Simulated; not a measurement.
# Sc3Ag3Sn3, a composed functional: a self-consistent calculation at fixed positions

Program: an electronic-structure code (development build), plane waves with its own PAW datasets. The cell is strained, with displaced atoms. It was generated, and needn't be a real material.

## Input

Lengths are in Å, energies in eV and positions fractional. Keys for the starting density, mixing and convergence are left out.

```yaml
crystal:
  lattice:
    - [3.359202, 5.865782, 0.076237]
    - [-3.530279, 5.964553, 0.072652]
    - [0.002197, 0.052666, 4.369879]
  atoms:
    - { symbol: Sc, position: [0.574552, 0.48072, 0.485124] }
    - { symbol: Sc, position: [0.442928, 0.00198, 0.528287] }
    - { symbol: Sc, position: [0.970297, 0.568114, 0.482122] }
    - { symbol: Ag, position: [0.245406, 0.73017, 0.004672] }
    - { symbol: Ag, position: [0.801127, 0.942956, 0.980752] }
    - { symbol: Ag, position: [0.040089, 0.250024, 0.997237] }
    - { symbol: Sn, position: [0.660105, 0.63701, 0.05248] }
    - { symbol: Sn, position: [0.324099, 0.304803, 0.952701] }
    - { symbol: Sn, position: [0.963925, 0.027048, 0.483858] }
kpoints:
  mp_grid: { grid: [2, 2, 3], shift: [0, 0, 0] }
magnetization:
  spin_polarized: false
scf:
  occupations: { method: fermi_dirac }
hamiltonian:
  pseudopotentials: { kind: paw }
  xc: { preset: r2scan0, exx: 0.32 }
basis:
  ecutwfc: 500
```

## Result

The hybrid ran on the mesh above. Its free energy and density were then corrected to a 3×3×4 mesh, by adding the change that an r2SCAN run showed between the two meshes.

- Free energy: -47344.1766 eV per cell, -5260.4641 eV per atom (its zero depends on the PAW datasets)
- Valence electrons: 132
- k-points at the start of the run: 8
- Spin: not polarised

Electrons near each atom are the smooth valence density's integral over a sphere (radii in Å: Sc 1.40, Ag 1.40, Sn 1.40). The spheres may overlap, only waves up to 11 Å⁻¹ are summed, and the values aren't ionic charges.

| Atom | Electrons |
|---|---|
| Sc 1 | 9.64 |
| Sc 2 | 9.41 |
| Sc 3 | 9.45 |
| Ag 4 | 18.33 |
| Ag 5 | 18.37 |
| Ag 6 | 18.67 |
| Sn 7 | 12.83 |
| Sn 8 | 12.91 |
| Sn 9 | 12.45 |

Long-wave Fourier components of the smooth valence density, as the integral over the cell of the density times exp(-iG·r), in electrons:

| h k l | d, Å | Re | Im |
|---|---|---|---|
| 0 1 0 | 6.027 | 5.36 | 4.24 |
| 1 1 0 | 5.912 | 3.13 | -3.02 |
| 1 0 0 | 5.878 | 14.3 | -0.35 |
| 0 0 1 | 4.369 | 32.0 | 0.05 |
| 0 1 1 | 3.556 | 4.98 | 7.15 |
| 1 1 1 | 3.556 | -7.32 | -0.40 |
| 1 0 1 | 3.530 | 10.7 | -10.1 |
| 0 1 -1 | 3.519 | -5.18 | -1.77 |
| 1 0 -1 | 3.484 | 2.40 | -7.80 |
| 1 1 -1 | 3.473 | 4.48 | 6.62 |
| 1 2 0 | 3.464 | -4.47 | 31.2 |
| 1 -1 0 | 3.444 | 18.7 | 16.2 |
| 2 1 0 | 3.379 | 2.48 | -4.27 |
| 0 2 0 | 3.014 | 1.04 | -3.92 |

This state isn't known to be the ground state.
